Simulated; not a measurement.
# Au2Ni2Lu7, a composed functional: a self-consistent calculation at fixed positions

Program: an electronic-structure code (development build), plane waves with its own PAW datasets. The cell is a known structure type with other elements put in, at an estimated volume. It was generated, and needn't be a real material.

## Input

Lengths are in Å, energies in eV and positions fractional. Keys for the starting density, mixing and convergence are left out.

```yaml
crystal:
  lattice:
    - [-1.837551, 7.262779, 4.514082]
    - [3.675103, 0.0, 0.0]
    - [1.837551, 7.262779, -4.514082]
  atoms:
    - { symbol: Au, position: [0.3389, 0.3389, 0.6611] }
    - { symbol: Ni, position: [0.3048, 0.0684, 0.168] }
    - { symbol: Ni, position: [0.832, 0.0684, 0.6952] }
    - { symbol: Au, position: [0.7335, 0.2335, 0.2665] }
    - { symbol: Lu, position: [0.0855, 0.7312, 0.6231] }
    - { symbol: Lu, position: [0.3769, 0.7312, 0.9145] }
    - { symbol: Lu, position: [0.0, 0.0, 0.0] }
    - { symbol: Lu, position: [0.716, 0.5823, 0.5514] }
    - { symbol: Lu, position: [0.4486, 0.5823, 0.284] }
    - { symbol: Lu, position: [0.6907, 0.376, 0.9387] }
    - { symbol: Lu, position: [0.0613, 0.376, 0.3093] }
kpoints:
  mp_grid: { grid: [3, 5, 3], shift: [0.0, 0.5, 0.0] }
magnetization:
  spin_polarized: false
scf:
  occupations: { method: cold, width: 0.015 }
  lower_state_search: "off"
hamiltonian:
  pseudopotentials: { kind: paw }
  xc: { exchange: rpbe, correlation: lda }
basis:
  ecutwfc: 420
```

## Result

- Free energy: -142060.6654 eV per cell, -12914.6059 eV per atom (its zero depends on the PAW datasets)
- Energy extrapolated to zero smearing: -142060.6651 eV per cell
- Valence electrons: 249
- k-points at the start of the run: 16
- Spin: not polarised

Electrons near each atom are the smooth valence density's integral over a sphere (radii in Å: Au 1.40, Ni 1.38, Lu 1.40). The spheres may overlap, only waves up to 11 Å⁻¹ are summed, and the values aren't ionic charges.

| Atom | Electrons |
|---|---|
| Au 1 | 18.00 |
| Ni 2 | 17.93 |
| Ni 3 | 17.93 |
| Au 4 | 18.03 |
| Lu 5 | 22.96 |
| Lu 6 | 22.96 |
| Lu 7 | 22.82 |
| Lu 8 | 23.01 |
| Lu 9 | 23.01 |
| Lu 10 | 23.07 |
| Lu 11 | 23.07 |

Long-wave Fourier components of the smooth valence density, as its integral over the cell times exp(-iG·r), in electrons:

| h k l | d, Å | Re | Im |
|---|---|---|---|
| 0 0 1 | 7.668 | 4.26 | -1.45 |
| 1 0 0 | 7.668 | 4.26 | 1.45 |
| 1 0 1 | 7.263 | -24.6 | 0.00 |
| 1 0 -1 | 4.514 | 1.24 | -17.4 |
| 1 0 2 | 4.267 | 0.75 | 0.42 |
| 2 0 1 | 4.267 | 0.75 | -0.42 |
| 0 0 2 | 3.834 | -12.7 | -11.6 |
| 2 0 0 | 3.834 | -12.7 | 11.6 |
| 2 0 2 | 3.631 | 2.15 | 0.00 |
| 0 1 1 | 3.563 | 8.52 | 0.00 |
| 1 -1 0 | 3.563 | 8.52 | 0.00 |
| 0 1 0 | 3.404 | -23.4 | -7.22 |
| 1 -1 -1 | 3.404 | -23.4 | -7.22 |
| 0 1 2 | 3.082 | 8.89 | 4.70 |

This state isn't known to be the ground state.
